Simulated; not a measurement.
# Ba2O6NaOs, r2SCAN: a self-consistent calculation at fixed positions

Program: an electronic-structure code (development build), plane waves with its own PAW datasets. The cell is a slab in vacuum. It was generated, and needn't be a real material.

## Input

Lengths are in Å, energies in eV and positions fractional. Keys for the starting density, mixing and convergence are left out.

```yaml
crystal:
  lattice:
    - [5.978935, 0.0, 0.0]
    - [3.040014, -5.190708, 0.0]
    - [0.0, 0.0, 20.81285993]
  atoms:
    - { symbol: Ba, position: [0.295391, 0.286239, 0.41799906] }
    - { symbol: Ba, position: [0.99051, 0.937001, 0.53841291] }
    - { symbol: O, position: [0.256322, 0.804433, 0.41183509] }
    - { symbol: O, position: [0.823017, 0.256645, 0.41165937] }
    - { symbol: O, position: [0.032386, 0.422131, 0.53849496] }
    - { symbol: O, position: [0.467444, 0.956347, 0.53835842] }
    - { symbol: O, position: [0.43655, 0.444621, 0.54006488] }
    - { symbol: O, position: [0.826388, 0.81865, 0.40840135] }
    - { symbol: Na, position: [0.612751, 0.62479, 0.4785054] }
    - { symbol: Os, position: [0.293274, 0.278227, 0.59159866] }
  symmetry: { detect: false, time_reversal: true }
kpoints:
  mp_grid: { grid: [4, 4, 1], shift: [0.0, 0.5, 0.0] }
magnetization:
  spin_polarized: true
scf:
  occupations: { method: fermi_dirac }
  lower_state_search: "off"
hamiltonian:
  pseudopotentials: { kind: paw }
  xc: r2scan
efield:
  axis: 3
  dipole_correction: true
  amplitude: 0.268
basis:
  ecutwfc: 500
```

## Result

- Free energy: -28219.4474 eV per cell, -2821.9447 eV per atom (its zero depends on the PAW datasets)
- Energy extrapolated to zero smearing: -28219.4290 eV per cell
- Valence electrons: 81
- k-points at the start of the run: 8
- Spin: collinear
- Total spin moment of the cell: about 5.0 μB

Electrons near each atom are the smooth valence density's integral over a sphere (radii in Å: Ba 1.40, O 0.95, Na 1.40, Os 1.40). The spheres may overlap, only waves up to 11 Å⁻¹ are summed, and the values aren't ionic charges. The spin moments are the program's own, from other spheres that don't overlap.

| Atom | Electrons | Spin moment, μB |
|---|---|---|
| Ba 1 | 7.28 | 0.00 |
| Ba 2 | 7.30 | -0.01 |
| O 3 | 5.34 | 0.96 |
| O 4 | 5.33 | 1.00 |
| O 5 | 5.75 | 0.25 |
| O 6 | 5.58 | 0.07 |
| O 7 | 5.61 | 0.12 |
| O 8 | 5.30 | 1.07 |
| Na 9 | 8.51 | 0.00 |
| Os 10 | 15.25 | 0.68 |

Long-wave Fourier components of the smooth valence density, as the integral over the cell of the density times exp(-iG·r), in electrons:

| h k l | d, Å | Re | Im |
|---|---|---|---|
| 0 0 1 | 20.813 | -72.5 | -0.47 |
| 0 0 2 | 10.406 | 50.3 | -0.04 |
| 0 0 3 | 6.938 | -22.4 | 2.20 |
| 0 0 4 | 5.203 | -2.14 | -5.95 |
| 1 1 0 | 5.203 | -10.2 | 2.96 |
| 0 1 0 | 5.191 | -4.17 | -8.99 |
| 1 0 0 | 5.159 | -5.11 | -13.0 |
| 1 1 1 | 5.048 | 5.27 | -8.79 |
| 1 1 -1 | 5.048 | 11.7 | 5.66 |
| 0 1 1 | 5.036 | 11.5 | 4.96 |
| 0 1 -1 | 5.036 | -3.08 | 8.69 |
| 1 0 1 | 5.008 | 12.9 | 8.10 |
| 1 0 -1 | 5.008 | -2.68 | 13.2 |
| 1 1 2 | 4.654 | 1.50 | 9.87 |

This state isn't known to be the ground state.
